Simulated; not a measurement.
# CuO2Ca2Br2, PBEsol with spin-orbit coupling: a self-consistent calculation at fixed positions

Program: an electronic-structure code (development build), plane waves with its own PAW datasets. The cell is strained, with displaced atoms. It was generated, and needn't be a real material.

## Input

Lengths are in Å, energies in eV and positions fractional. Keys for the starting density, mixing and convergence are left out.

```yaml
crystal:
  lattice:
    - [0.065209, 3.627725, 0.047615]
    - [3.778047, 0.065209, -0.040405]
    - [2.011635, 1.7404, -8.813971]
  atoms:
    - { symbol: Cu, position: [0.015728, 0.971081, 0.004906], spin: 1, spin_axis: [0.01797, 0.99975, 0.01312] }
    - { symbol: O, position: [0.474456, 0.013557, 0.9962] }
    - { symbol: O, position: [0.9939, 0.539147, 0.990319] }
    - { symbol: Ca, position: [0.409897, 0.392398, 0.187991] }
    - { symbol: Ca, position: [0.563529, 0.600193, 0.816931] }
    - { symbol: Br, position: [0.149018, 0.164483, 0.659584] }
    - { symbol: Br, position: [0.830999, 0.817026, 0.327101] }
kpoints:
  mp_grid: { grid: [5, 5, 2], shift: [0.5, 0.5, 0.0] }
magnetization:
  noncollinear: true
  spin_orbit: true
scf:
  occupations: { method: fermi_dirac, width: 0.0549 }
hamiltonian:
  pseudopotentials: { kind: paw_fr }
  xc: pbesol
total_charge: 2
basis:
  ecutwfc: 420
```

## Result

- Free energy: -16793.2042 eV per cell, -2399.0292 eV per atom (its zero depends on the PAW datasets)
- Energy extrapolated to zero smearing: -16793.1733 eV per cell
- Valence electrons: 63
- k-points at the start of the run: 50
- Spin: spinor wavefunctions
- Total spin moment of the cell: about (0.5, 0.6, 0.2) μB

Electrons near each atom are the smooth valence density's integral over a sphere (radii in Å: Cu 1.40, O 0.95, Ca 1.40, Br 1.40). The spheres may overlap, only waves up to 11 Å⁻¹ are summed, and the values aren't ionic charges. The spin moments are the program's own, under a smooth weight round each atom that overlaps its neighbours', so an atom can show some of a neighbour's spin and they needn't add up to the total.

| Atom | Electrons | Spin moment (x, y, z), μB |
|---|---|---|
| Cu 1 | 20.07 | 0.06, 0.08, 0.02 |
| O 2 | 5.70 | 0.03, 0.04, 0.01 |
| O 3 | 5.68 | 0.03, 0.04, 0.01 |
| Ca 4 | 8.45 | 0.00, 0.00, 0.00 |
| Ca 5 | 8.49 | 0.01, 0.01, 0.00 |
| Br 6 | 5.81 | 0.13, 0.20, 0.06 |
| Br 7 | 5.88 | 0.09, 0.12, 0.03 |

Long-wave Fourier components of the smooth valence density, as its integral over the cell times exp(-iG·r), in electrons:

| h k l | d, Å | Re | Im |
|---|---|---|---|
| 0 0 1 | 8.814 | 30.6 | -0.45 |
| 0 0 2 | 4.407 | 12.3 | -0.16 |
| 0 1 1 | 3.708 | 8.08 | 3.26 |
| 0 1 0 | 3.676 | 8.50 | 3.60 |
| 1 0 0 | 3.569 | 7.99 | -2.82 |
| 1 0 1 | 3.533 | 8.68 | -2.73 |
| 0 1 2 | 3.208 | 9.66 | 1.25 |
| 0 1 -1 | 3.146 | 11.2 | 4.02 |
| 1 0 -1 | 3.121 | 9.38 | -1.75 |
| 1 0 2 | 3.050 | 11.6 | -3.24 |
| 0 0 3 | 2.938 | 17.7 | 0.98 |
| 1 1 1 | 2.663 | 19.7 | 2.52 |
| 0 1 3 | 2.605 | 24.5 | 1.53 |
| 1 -1 0 | 2.570 | 18.5 | -5.22 |

This state isn't known to be the ground state.
